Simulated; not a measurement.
# LiBa7F16, r2SCAN: a self-consistent calculation at fixed positions

Program: an electronic-structure code (development build), plane waves with its own PAW datasets. The cell is a crystal's, with a point defect. It was generated, and needn't be a real material.

## Input

Lengths are in Å, energies in eV and positions fractional. Keys for the starting density, mixing and convergence are left out.

```yaml
crystal:
  lattice:
    - [0.0, 6.21871724, 6.21871724]
    - [6.21871724, 0.0, 6.21871724]
    - [6.21871724, 6.21871724, 0.0]
  atoms:
    - { symbol: Li, position: [0.0, 0.0, 0.0] }
    - { symbol: Ba, position: [0.0, 0.0, 0.5] }
    - { symbol: Ba, position: [0.0, 0.5, 0.0] }
    - { symbol: Ba, position: [0.0, 0.5, 0.5] }
    - { symbol: Ba, position: [0.5, 0.0, 0.0] }
    - { symbol: Ba, position: [0.5, 0.0, 0.5] }
    - { symbol: Ba, position: [0.5, 0.5, 0.0] }
    - { symbol: Ba, position: [0.5, 0.5, 0.5] }
    - { symbol: F, position: [0.12739836, 0.12739836, 0.12739836], spin: 0.125 }
    - { symbol: F, position: [0.12739836, 0.12739836, 0.61780492], spin: 0.125 }
    - { symbol: F, position: [0.12739836, 0.61780492, 0.12739836], spin: 0.125 }
    - { symbol: F, position: [0.125, 0.625, 0.625] }
    - { symbol: F, position: [0.61780492, 0.12739836, 0.12739836], spin: 0.125 }
    - { symbol: F, position: [0.625, 0.125, 0.625] }
    - { symbol: F, position: [0.625, 0.625, 0.125] }
    - { symbol: F, position: [0.625, 0.625, 0.625] }
    - { symbol: F, position: [0.375, 0.375, 0.375] }
    - { symbol: F, position: [0.375, 0.375, 0.875] }
    - { symbol: F, position: [0.375, 0.875, 0.375] }
    - { symbol: F, position: [0.38219508, 0.87260164, 0.87260164], spin: 0.125 }
    - { symbol: F, position: [0.875, 0.375, 0.375] }
    - { symbol: F, position: [0.87260164, 0.38219508, 0.87260164], spin: 0.125 }
    - { symbol: F, position: [0.87260164, 0.87260164, 0.38219508], spin: 0.125 }
    - { symbol: F, position: [0.87260164, 0.87260164, 0.87260164], spin: 0.125 }
kpoints:
  mp_grid: { grid: [3, 3, 3], shift: [0.0, 0.0, 0.0] }
magnetization:
  spin_polarized: true
scf:
  occupations: { method: gaussian, width: 0.0402 }
hamiltonian:
  pseudopotentials: { kind: paw }
  xc: r2scan
basis:
  ecutwfc: 500
```

## Result

- Free energy: -54957.8639 eV per cell, -2289.9110 eV per atom (its zero depends on the PAW datasets)
- Energy extrapolated to zero smearing: -54957.8532 eV per cell
- Valence electrons: 185
- k-points at the start of the run: 4
- Spin: collinear
- Total spin moment of the cell: about 1.0 μB

Electrons near each atom are the smooth valence density's integral over a sphere (radii in Å: Li 1.40, Ba 1.40, F 0.96). The spheres may overlap, only waves up to 11 Å⁻¹ are summed, and the values aren't ionic charges. The spin moments are the program's own, from other spheres that don't overlap.

| Atom | Electrons | Spin moment, μB |
|---|---|---|
| Li 1 | 2.10 | 0.00 |
| Ba 2 | 7.34 | 0.00 |
| Ba 3 | 7.34 | 0.00 |
| Ba 4 | 7.34 | 0.00 |
| Ba 5 | 7.34 | 0.00 |
| Ba 6 | 7.34 | 0.00 |
| Ba 7 | 7.34 | 0.00 |
| Ba 8 | 7.34 | 0.00 |
| F 9 | 6.68 | 0.11 |
| F 10 | 6.68 | 0.11 |
| F 11 | 6.68 | 0.11 |
| F 12 | 6.72 | 0.02 |
| F 13 | 6.68 | 0.11 |
| F 14 | 6.72 | 0.02 |
| F 15 | 6.72 | 0.02 |
| F 16 | 6.72 | 0.02 |
| F 17 | 6.72 | 0.02 |
| F 18 | 6.72 | 0.02 |
| F 19 | 6.72 | 0.02 |
| F 20 | 6.68 | 0.11 |
| F 21 | 6.72 | 0.02 |
| F 22 | 6.68 | 0.11 |
| F 23 | 6.68 | 0.11 |
| F 24 | 6.68 | 0.11 |

Long-wave Fourier components of the smooth valence density, as its integral over the cell times exp(-iG·r), in electrons:

| h k l | d, Å | Re | Im |
|---|---|---|---|
| 0 0 1 | 7.181 | -6.29 | 0.00 |
| 0 1 0 | 7.181 | -6.29 | 0.00 |
| 1 0 0 | 7.181 | -6.29 | 0.00 |
| 1 1 1 | 7.181 | -6.29 | 0.00 |
| 0 1 1 | 6.219 | -6.63 | 0.00 |
| 1 0 1 | 6.219 | -6.63 | 0.00 |
| 1 1 0 | 6.219 | -6.63 | 0.00 |
| 0 1 -1 | 4.397 | -3.64 | 0.00 |
| 1 0 -1 | 4.397 | -3.64 | 0.00 |
| 1 1 2 | 4.397 | -3.64 | 0.00 |
| 1 2 1 | 4.397 | -3.64 | 0.00 |
| 1 -1 0 | 4.397 | -3.64 | 0.00 |
| 2 1 1 | 4.397 | -3.64 | 0.00 |
| 0 1 2 | 3.750 | -3.09 | 0.00 |

This state isn't known to be the ground state.
